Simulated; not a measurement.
# ReTi, PBE: a self-consistent calculation at fixed positions

Program: an electronic-structure code (development build), plane waves with its own PAW datasets. The system is an isolated atom, molecule or cluster in a periodic box.

## Input

Lengths are in Å, energies in eV and positions fractional. Keys for the starting density, mixing and convergence are left out.

```yaml
crystal:
  lattice:
    - [6.701883, 0.0, 0.0]
    - [0.0, 8.39836, 0.0]
    - [0.0, 0.0, 7.801906]
  atoms:
    - { symbol: Re, position: [0.496811, 0.554704, 0.238008] }
    - { symbol: Ti, position: [0.452482, 0.265057, 0.422443] }
kpoints:
  mp_grid: { grid: [1, 1, 1], shift: [0.0, 0.0, 0.0] }
magnetization:
  spin_polarized: false
scf:
  occupations: { method: fermi_dirac }
  lower_state_search: "off"
hamiltonian:
  pseudopotentials: { kind: paw }
  xc: pbe
basis:
  ecutwfc: 420
```

## Result

- Free energy: -13354.7310 eV per cell, -6677.3655 eV per atom (its zero depends on the PAW datasets)
- Energy extrapolated to zero smearing: -13354.4613 eV per cell
- Valence electrons: 27
- k-points at the start of the run: 1
- Spin: not polarised

Electrons near each atom are the smooth valence density's integral over a sphere (radii in Å: Re 1.40, Ti 1.40). The spheres may overlap, only waves up to 11 Å⁻¹ are summed, and the values aren't ionic charges.

| Atom | Electrons |
|---|---|
| Re 1 | 13.07 |
| Ti 2 | 10.43 |

Long-wave Fourier components of the smooth valence density, as its integral over the cell times exp(-iG·r), in electrons:

| h k l | d, Å | Re | Im |
|---|---|---|---|
| 0 1 0 | 8.398 | -14.3 | -6.20 |
| 0 0 1 | 7.802 | -8.47 | -18.7 |
| 1 0 0 | 6.702 | -23.0 | -3.30 |
| 0 1 1 | 5.716 | -0.53 | 21.3 |
| 0 1 -1 | 5.716 | 0.79 | -3.46 |
| 1 1 0 | 5.238 | 9.69 | 5.81 |
| 1 -1 0 | 5.238 | 15.1 | -4.73 |
| 1 0 1 | 5.084 | 5.68 | 18.7 |
| 1 0 -1 | 5.084 | 8.85 | -13.8 |
| 1 1 1 | 4.349 | 3.12 | -17.7 |
| 1 1 -1 | 4.349 | 1.34 | 1.68 |
| 1 -1 1 | 4.349 | -2.53 | -4.41 |
| 1 -1 -1 | 4.349 | -2.26 | 19.6 |
| 0 2 0 | 4.199 | -0.17 | -4.79 |

This state isn't known to be the ground state.
